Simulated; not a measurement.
# K2PtS2O4Pb2Ag4, a composed functional: a self-consistent calculation at fixed positions

Program: an electronic-structure code (development build), plane waves with its own PAW datasets. The cell is a stack of two films. It was generated, and needn't be a real material.

## Input

Lengths are in Å, energies in eV and positions fractional. Keys for the starting density, mixing and convergence are left out.

```yaml
crystal:
  lattice:
    - [9.745543, 0.045687, -0.018565]
    - [-0.284335, 6.133697, -0.048666]
    - [-0.010765, -0.045544, 5.669789]
  atoms:
    - { symbol: K, position: [0.002111, 0.151258, 0.223251] }
    - { symbol: K, position: [0.558459, 0.785405, 0.118975] }
    - { symbol: Pt, position: [0.301837, 0.485631, 0.16406] }
    - { symbol: S, position: [0.111066, 0.633354, 0.232023] }
    - { symbol: S, position: [0.454435, 0.282805, 0.134944] }
    - { symbol: O, position: [0.178938, 0.402983, 0.61529] }
    - { symbol: O, position: [0.660968, 0.26977, 0.533417] }
    - { symbol: O, position: [0.804748, 0.76605, 0.51985] }
    - { symbol: O, position: [0.34738, 0.881404, 0.605695] }
    - { symbol: Pb, position: [0.138793, 0.109008, 0.80161] }
    - { symbol: Pb, position: [0.391323, 0.579743, 0.805457] }
    - { symbol: Ag, position: [0.024043, 0.569631, 0.530945] }
    - { symbol: Ag, position: [0.493622, 0.055488, 0.553649] }
    - { symbol: Ag, position: [0.770425, 0.831741, 0.8267] }
    - { symbol: Ag, position: [0.747173, 0.339181, 0.813882] }
kpoints:
  mp_grid: { grid: [2, 3, 3], shift: [0.0, 0.5, 0.5] }
magnetization:
  spin_polarized: false
scf:
  occupations: { method: fermi_dirac, width: 0.0206 }
  lower_state_search: "off"
hamiltonian:
  pseudopotentials: { kind: paw }
  xc: { exchange: { rpbe: 0.83, b88: 0.17 }, correlation: vwn5 }
basis:
  ecutwfc: 420
```

## Result

- Free energy: -74562.0552 eV per cell, -4970.8037 eV per atom (its zero depends on the PAW datasets)
- Energy extrapolated to zero smearing: -74562.0523 eV per cell
- Valence electrons: 176
- k-points at the start of the run: 10
- Spin: not polarised

Electrons near each atom are the smooth valence density's integral over a sphere (radii in Å: K 1.40, Pt 1.40, S 1.32, O 0.95, Pb 1.40, Ag 1.40). The spheres may overlap, only waves up to 11 Å⁻¹ are summed, and the values aren't ionic charges.

| Atom | Electrons |
|---|---|
| K 1 | 7.91 |
| K 2 | 7.99 |
| Pt 3 | 17.88 |
| S 4 | 6.20 |
| S 5 | 5.87 |
| O 6 | 5.70 |
| O 7 | 5.63 |
| O 8 | 5.58 |
| O 9 | 5.72 |
| Pb 10 | 11.99 |
| Pb 11 | 12.35 |
| Ag 12 | 18.67 |
| Ag 13 | 18.62 |
| Ag 14 | 18.38 |
| Ag 15 | 18.28 |

Long-wave Fourier components of the smooth valence density, as its integral over the cell times exp(-iG·r), in electrons:

| h k l | d, Å | Re | Im |
|---|---|---|---|
| 1 0 0 | 9.737 | -8.02 | -3.38 |
| 0 1 0 | 6.134 | -16.1 | -0.61 |
| 0 0 1 | 5.669 | -12.0 | 35.5 |
| 1 -1 0 | 5.291 | -9.03 | 15.7 |
| 1 1 0 | 5.095 | -18.1 | 20.5 |
| 1 0 -1 | 4.909 | 17.2 | 3.91 |
| 1 0 1 | 4.890 | -30.8 | 1.18 |
| 2 0 0 | 4.869 | -7.16 | 1.60 |
| 0 1 -1 | 4.197 | -6.59 | -10.9 |
| 0 1 1 | 4.131 | -5.79 | 9.58 |
| 2 -1 0 | 3.893 | 29.8 | -6.76 |
| 1 -1 1 | 3.890 | 52.2 | 18.3 |
| 1 -1 -1 | 3.846 | 26.1 | 25.2 |
| 1 1 -1 | 3.820 | 16.8 | -7.90 |

This state isn't known to be the ground state.
